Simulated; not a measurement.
# As7Sn, a composed functional: a self-consistent calculation at fixed positions

Program: an electronic-structure code (development build), plane waves with its own PAW datasets. The cell is a crystal's, with a point defect. It was generated, and needn't be a real material.

## Input

Lengths are in Å, energies in eV and positions fractional. Keys for the starting density, mixing and convergence are left out.

```yaml
crystal:
  lattice:
    - [4.658744, -0.002158, -0.00339]
    - [-0.002233, 4.820905, 0.002728]
    - [-0.004782, 0.00372, 6.55994]
  atoms:
    - { symbol: As, position: [0.292231, 0.212034, 0.047128] }
    - { symbol: As, position: [0.26189, 0.296727, 0.546273] }
    - { symbol: As, position: [0.788067, 0.772785, 0.981085] }
    - { symbol: As, position: [0.731059, 0.715437, 0.457823] }
    - { symbol: As, position: [0.23042, 0.830639, 0.321476] }
    - { symbol: As, position: [0.238215, 0.683726, 0.840652] }
    - { symbol: Sn, position: [0.729579, 0.128522, 0.679755] }
    - { symbol: As, position: [0.750074, 0.340056, 0.187062] }
kpoints:
  mp_grid: { grid: [4, 4, 3], shift: [0.5, 0.0, 0.0] }
magnetization:
  spin_polarized: false
scf:
  occupations: { method: fermi_dirac, width: 0.0486 }
  lower_state_search: "off"
hamiltonian:
  pseudopotentials: { kind: paw }
  xc:
    exchange: { pbe: { weight: 1.0, kappa: 1.13, mu: 0.2152 } }
    correlation: pbe
basis:
  ecutwfc: 420
```

## Result

- Free energy: -40021.4390 eV per cell, -5002.6799 eV per atom (its zero depends on the PAW datasets)
- Energy extrapolated to zero smearing: -40021.4223 eV per cell
- Valence electrons: 119
- k-points at the start of the run: 24
- Spin: not polarised

Electrons near each atom are the smooth valence density's integral over a sphere (radii in Å: As 1.40, Sn 1.40). The spheres may overlap, only waves up to 11 Å⁻¹ are summed, and the values aren't ionic charges.

| Atom | Electrons |
|---|---|
| As 1 | 14.09 |
| As 2 | 14.11 |
| As 3 | 14.23 |
| As 4 | 14.22 |
| As 5 | 14.04 |
| As 6 | 14.09 |
| Sn 7 | 12.47 |
| As 8 | 14.13 |

Long-wave Fourier components of the smooth valence density, as its integral over the cell times exp(-iG·r), in electrons:

| h k l | d, Å | Re | Im |
|---|---|---|---|
| 0 0 1 | 6.560 | 1.78 | -4.30 |
| 0 1 0 | 4.821 | 0.29 | 4.39 |
| 1 0 0 | 4.659 | -1.64 | -1.56 |
| 0 1 1 | 3.887 | -1.27 | 2.89 |
| 0 1 -1 | 3.883 | 0.54 | -1.03 |
| 1 0 -1 | 3.801 | -0.65 | -0.09 |
| 1 0 1 | 3.796 | 5.30 | -0.84 |
| 1 -1 0 | 3.352 | 6.27 | -8.06 |
| 1 1 0 | 3.349 | -6.80 | 6.81 |
| 0 0 2 | 3.280 | 13.1 | -0.29 |
| 1 -1 -1 | 2.987 | 16.8 | -6.50 |
| 1 1 -1 | 2.983 | 21.3 | 5.63 |
| 1 -1 1 | 2.982 | -22.3 | -6.35 |
| 1 1 1 | 2.982 | -19.1 | 0.59 |

This state isn't known to be the ground state.
